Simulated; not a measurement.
# Cd2Co6N2Os5Lu5, PBE: a self-consistent calculation at fixed positions

Program: an electronic-structure code (development build), plane waves with its own PAW datasets. The cell is a stack of two films. It was generated, and needn't be a real material.

## Input

Lengths are in Å, energies in eV and positions fractional. Keys for the starting density, mixing and convergence are left out.

```yaml
crystal:
  lattice:
    - [3.474981, 0.002582, 0.009247]
    - [-0.002582, -3.478172, 0.003973]
    - [0.06725, -0.028894, 25.182397]
  atoms:
    - { symbol: Cd, position: [0.981353, 0.113881, 0.134359] }
    - { symbol: Cd, position: [0.960422, 0.08914, 0.309348] }
    - { symbol: Co, position: [0.962308, 0.593541, 0.043257] }
    - { symbol: Co, position: [0.95982, 0.603722, 0.222808] }
    - { symbol: Co, position: [0.455425, 0.582995, 0.133021] }
    - { symbol: Co, position: [0.468187, 0.581675, 0.308868] }
    - { symbol: Co, position: [0.456863, 0.096804, 0.044995] }
    - { symbol: Co, position: [0.464579, 0.114522, 0.22098] }
    - { symbol: "N", position: [0.46613, 0.591705, 0.043796] }
    - { symbol: "N", position: [0.470089, 0.61264, 0.220767] }
    - { symbol: Os, position: [0.385799, 0.18814, 0.466613] }
    - { symbol: Os, position: [0.38153, 0.195506, 0.592809] }
    - { symbol: Os, position: [0.36299, 0.188111, 0.713475] }
    - { symbol: Os, position: [0.385352, 0.18664, 0.833692] }
    - { symbol: Os, position: [0.385244, 0.191313, 0.959917] }
    - { symbol: Lu, position: [0.879297, 0.684124, 0.405801] }
    - { symbol: Lu, position: [0.877705, 0.689236, 0.529355] }
    - { symbol: Lu, position: [0.879551, 0.692881, 0.65355] }
    - { symbol: Lu, position: [0.872541, 0.689647, 0.776021] }
    - { symbol: Lu, position: [0.874424, 0.700595, 0.898677] }
kpoints:
  mp_grid: { grid: [5, 5, 1], shift: [0.0, 0.0, 0.0] }
magnetization:
  spin_polarized: false
scf:
  occupations: { method: fermi_dirac }
  lower_state_search: "off"
hamiltonian:
  pseudopotentials: { kind: paw }
  xc: pbe
basis:
  ecutwfc: 420
```

## Result

- Free energy: -178612.9502 eV per cell, -8930.6475 eV per atom (its zero depends on the PAW datasets)
- Energy extrapolated to zero smearing: -178612.5438 eV per cell
- Valence electrons: 357
- k-points at the start of the run: 13
- Spin: not polarised

Electrons near each atom are the smooth valence density's integral over a sphere (radii in Å: Cd 1.40, Co 1.39, N 1.02, Os 1.40, Lu 1.40). The spheres may overlap, only waves up to 11 Å⁻¹ are summed, and the values aren't ionic charges.

| Atom | Electrons |
|---|---|
| Cd 1 | 19.15 |
| Cd 2 | 19.19 |
| Co 3 | 17.86 |
| Co 4 | 18.00 |
| Co 5 | 16.85 |
| Co 6 | 16.82 |
| Co 7 | 18.33 |
| Co 8 | 18.00 |
| N 9 | 5.45 |
| N 10 | 5.49 |
| Os 11 | 14.78 |
| Os 12 | 14.76 |
| Os 13 | 14.78 |
| Os 14 | 14.78 |
| Os 15 | 14.76 |
| Lu 16 | 23.06 |
| Lu 17 | 23.16 |
| Lu 18 | 23.23 |
| Lu 19 | 23.24 |
| Lu 20 | 23.14 |

Long-wave Fourier components of the smooth valence density, as its integral over the cell times exp(-iG·r), in electrons:

| h k l | d, Å | Re | Im |
|---|---|---|---|
| 0 0 1 | 25.182 | 11.2 | -21.5 |
| 0 0 2 | 12.591 | -14.3 | -16.7 |
| 0 0 3 | 8.394 | -6.19 | 0.85 |
| 0 0 4 | 6.295 | 4.54 | -9.55 |
| 0 0 5 | 5.036 | -9.02 | -14.8 |
| 0 0 6 | 4.197 | -6.18 | -5.16 |
| 0 0 7 | 3.597 | -14.0 | -15.1 |
| 0 1 0 | 3.478 | -20.8 | 37.7 |
| 1 0 0 | 3.475 | 24.2 | 27.1 |
| 0 1 1 | 3.446 | -8.76 | -17.4 |
| 1 0 1 | 3.445 | -28.9 | -5.23 |
| 0 1 -1 | 3.444 | 18.2 | -18.3 |
| 1 0 -1 | 3.440 | -8.33 | -27.5 |
| 0 1 2 | 3.355 | -12.4 | -1.57 |

This state isn't known to be the ground state.
